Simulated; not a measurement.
# Cu2Br2, r2SCAN: a self-consistent calculation at fixed positions

Program: an electronic-structure code (development build), plane waves with its own PAW datasets. The cell is strained, with displaced atoms. It was generated, and needn't be a real material.

## Input

Lengths are in Å, energies in eV and positions fractional. Keys for the starting density, mixing and convergence are left out.

```yaml
crystal:
  lattice:
    - [-2.881585, 0.019615, 2.885476]
    - [2.842208, -0.083492, 2.846099]
    - [-0.103107, 5.700665, -0.063877]
  atoms:
    - { symbol: Cu, position: [0.027122, 0.058542, 0.002386] }
    - { symbol: Cu, position: [0.433429, 0.504111, 0.456359] }
    - { symbol: Br, position: [0.035047, 0.506382, 0.28219] }
    - { symbol: Br, position: [0.438431, 0.030072, 0.775828] }
kpoints:
  mp_grid: { grid: [5, 5, 3], shift: [0.5, 0.5, 0.0] }
magnetization:
  spin_polarized: false
scf:
  occupations: { method: fermi_dirac, width: 0.0183 }
  lower_state_search: "off"
hamiltonian:
  pseudopotentials: { kind: paw }
  xc: r2scan
basis:
  ecutwfc: 500
```

## Result

- Free energy: -18847.7702 eV per cell, -4711.9425 eV per atom (its zero depends on the PAW datasets)
- Energy extrapolated to zero smearing: -18847.7702 eV per cell
- Valence electrons: 52
- k-points at the start of the run: 38
- Spin: not polarised

Electrons near each atom are the smooth valence density's integral over a sphere (radii in Å: Cu 1.40, Br 1.40). The spheres may overlap, only waves up to 11 Å⁻¹ are summed, and the values aren't ionic charges.

| Atom | Electrons |
|---|---|
| Cu 1 | 18.64 |
| Cu 2 | 18.87 |
| Br 3 | 6.78 |
| Br 4 | 6.34 |

Long-wave Fourier components of the smooth valence density, as the integral over the cell of the density times exp(-iG·r), in electrons:

| h k l | d, Å | Re | Im |
|---|---|---|---|
| 0 0 1 | 5.697 | 0.46 | -4.91 |
| 1 0 0 | 4.078 | 1.39 | -12.0 |
| 0 1 0 | 4.020 | -1.12 | -6.05 |
| 0 1 -1 | 3.350 | 29.3 | -16.6 |
| 1 0 1 | 3.331 | 26.0 | 0.57 |
| 1 0 -1 | 3.301 | 28.3 | 6.00 |
| 0 1 1 | 3.222 | 30.4 | 4.24 |
| 1 1 0 | 2.865 | 20.4 | -1.71 |
| 1 -1 0 | 2.860 | 22.2 | 8.03 |
| 0 0 2 | 2.848 | 21.6 | 8.93 |
| 1 -1 1 | 2.594 | 4.80 | -6.55 |
| 1 1 -1 | 2.583 | -2.55 | -8.59 |
| 1 1 1 | 2.537 | 1.85 | -15.7 |
| 1 -1 -1 | 2.520 | -1.32 | 0.00 |

This state isn't known to be the ground state.
